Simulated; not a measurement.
# S4Tl3Ta, PBE: a self-consistent calculation at fixed positions

Program: an electronic-structure code (development build), plane waves with its own PAW datasets. The cell is strained, with displaced atoms. It was generated, and needn't be a real material.

## Input

Lengths are in Å, energies in eV and positions fractional. Keys for the starting density, mixing and convergence are left out.

```yaml
crystal:
  lattice:
    - [-3.877975, 3.834228, 3.81761]
    - [3.865147, -3.827545, 3.798098]
    - [3.857546, 3.807116, -3.810926]
  atoms:
    - { symbol: S, position: [0.366623, 0.35776, 0.386593] }
    - { symbol: S, position: [0.644561, 0.019755, 0.007025] }
    - { symbol: S, position: [0.007338, 0.006526, 0.634273] }
    - { symbol: S, position: [0.996191, 0.635463, 0.012992] }
    - { symbol: Tl, position: [0.017004, 0.509134, 0.509455] }
    - { symbol: Tl, position: [0.505848, 0.007174, 0.497974] }
    - { symbol: Tl, position: [0.485806, 0.466778, 0.00443] }
    - { symbol: Ta, position: [0.001129, 0.990372, 0.00834] }
kpoints:
  mp_grid: { grid: [4, 4, 4], shift: [0.5, 0.5, 0.0] }
magnetization:
  spin_polarized: false
scf:
  occupations: { method: fermi_dirac }
  lower_state_search: "off"
hamiltonian:
  pseudopotentials: { kind: paw }
  xc: pbe
basis:
  ecutwfc: 420
```

## Result

- Free energy: -47877.4762 eV per cell, -5984.6845 eV per atom (its zero depends on the PAW datasets)
- Energy extrapolated to zero smearing: -47877.4761 eV per cell
- Valence electrons: 76
- k-points at the start of the run: 32
- Spin: not polarised

Electrons near each atom are the smooth valence density's integral over a sphere (radii in Å: S 1.32, Tl 1.40, Ta 1.40). The spheres may overlap, only waves up to 11 Å⁻¹ are summed, and the values aren't ionic charges.

| Atom | Electrons |
|---|---|
| S 1 | 5.24 |
| S 2 | 5.22 |
| S 3 | 5.20 |
| S 4 | 5.28 |
| Tl 5 | 11.15 |
| Tl 6 | 11.16 |
| Tl 7 | 11.16 |
| Ta 8 | 11.01 |

Long-wave Fourier components of the smooth valence density, as the integral over the cell of the density times exp(-iG·r), in electrons:

| h k l | d, Å | Re | Im |
|---|---|---|---|
| 1 -1 0 | 5.446 | 2.74 | -2.05 |
| 1 0 -1 | 5.432 | 2.80 | 0.53 |
| 0 0 1 | 5.417 | 2.45 | -0.49 |
| 0 1 0 | 5.413 | 3.32 | -2.30 |
| 1 0 0 | 5.399 | 3.10 | -1.59 |
| 0 1 -1 | 5.389 | 2.63 | -0.31 |
| 1 -1 -1 | 3.861 | 24.1 | -1.53 |
| 1 -1 1 | 3.821 | 23.3 | -2.40 |
| 1 1 -1 | 3.808 | 24.0 | 1.77 |
| 2 -1 -1 | 3.150 | -1.54 | -7.66 |
| 1 -2 0 | 3.141 | -1.74 | 8.18 |
| 1 0 -2 | 3.137 | -2.17 | 7.27 |
| 2 -1 0 | 3.132 | -1.77 | -6.62 |
| 0 1 1 | 3.132 | -1.24 | 5.06 |

This state isn't known to be the ground state.
